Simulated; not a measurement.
# Sb2Sn6, PBE: a self-consistent calculation at fixed positions

Program: an electronic-structure code (development build), plane waves with its own PAW datasets. The cell is a known structure type with other elements put in, at an estimated volume. It was generated, and needn't be a real material.

## Input

Lengths are in Å, energies in eV and positions fractional. Keys for the starting density, mixing and convergence are left out.

```yaml
crystal:
  lattice:
    - [2.996214, 4.515506, 0.0]
    - [2.996214, -4.515506, 0.0]
    - [0.0, 0.0, -8.788893]
  atoms:
    - { symbol: Sb, position: [0.2138, 0.7862, 0.75] }
    - { symbol: Sb, position: [0.7862, 0.2138, 0.25] }
    - { symbol: Sn, position: [0.6004, 0.7056, 0.75] }
    - { symbol: Sn, position: [0.7056, 0.6004, 0.25] }
    - { symbol: Sn, position: [0.0338, 0.4458, 0.9315] }
    - { symbol: Sn, position: [0.0338, 0.4458, 0.5685] }
    - { symbol: Sn, position: [0.4458, 0.0338, 0.0685] }
    - { symbol: Sn, position: [0.4458, 0.0338, 0.4315] }
kpoints:
  mp_grid: { grid: [4, 4, 2], shift: [0.5, 0.5, 0.0] }
magnetization:
  spin_polarized: false
scf:
  occupations: { method: fermi_dirac }
  lower_state_search: "off"
hamiltonian:
  pseudopotentials: { kind: paw }
  xc: pbe
basis:
  ecutwfc: 420
```

## Result

- Free energy: -49099.5963 eV per cell, -6137.4495 eV per atom (its zero depends on the PAW datasets)
- Energy extrapolated to zero smearing: -49099.4921 eV per cell
- Valence electrons: 114
- k-points at the start of the run: 12
- Spin: not polarised

Electrons near each atom are the smooth valence density's integral over a sphere (radii in Å: Sb 1.40, Sn 1.40). The spheres may overlap, only waves up to 11 Å⁻¹ are summed, and the values aren't ionic charges.

| Atom | Electrons |
|---|---|
| Sb 1 | 13.89 |
| Sb 2 | 13.89 |
| Sn 3 | 12.45 |
| Sn 4 | 12.45 |
| Sn 5 | 12.40 |
| Sn 6 | 12.40 |
| Sn 7 | 12.40 |
| Sn 8 | 12.40 |

Long-wave Fourier components of the smooth valence density, as its integral over the cell times exp(-iG·r), in electrons:

| h k l | d, Å | Re | Im |
|---|---|---|---|
| 0 1 0 | 4.993 | -5.84 | 5.16 |
| 1 0 0 | 4.993 | -5.84 | 5.16 |
| 1 -1 0 | 4.516 | -40.1 | 0.00 |
| 0 0 2 | 4.394 | -16.4 | 0.00 |
| 0 1 1 | 4.341 | -24.9 | -11.2 |
| 0 1 -1 | 4.341 | 24.9 | 11.2 |
| 1 0 1 | 4.341 | 24.9 | 11.2 |
| 1 0 -1 | 4.341 | -24.9 | -11.2 |
| 1 -1 1 | 4.016 | -11.4 | 0.00 |
| 1 -1 -1 | 4.016 | 11.4 | 0.00 |
| 0 1 2 | 3.299 | 5.63 | -19.9 |
| 0 1 -2 | 3.299 | 5.63 | -19.9 |
| 1 0 2 | 3.299 | 5.63 | -19.9 |
| 1 0 -2 | 3.299 | 5.63 | -19.9 |

This state isn't known to be the ground state.
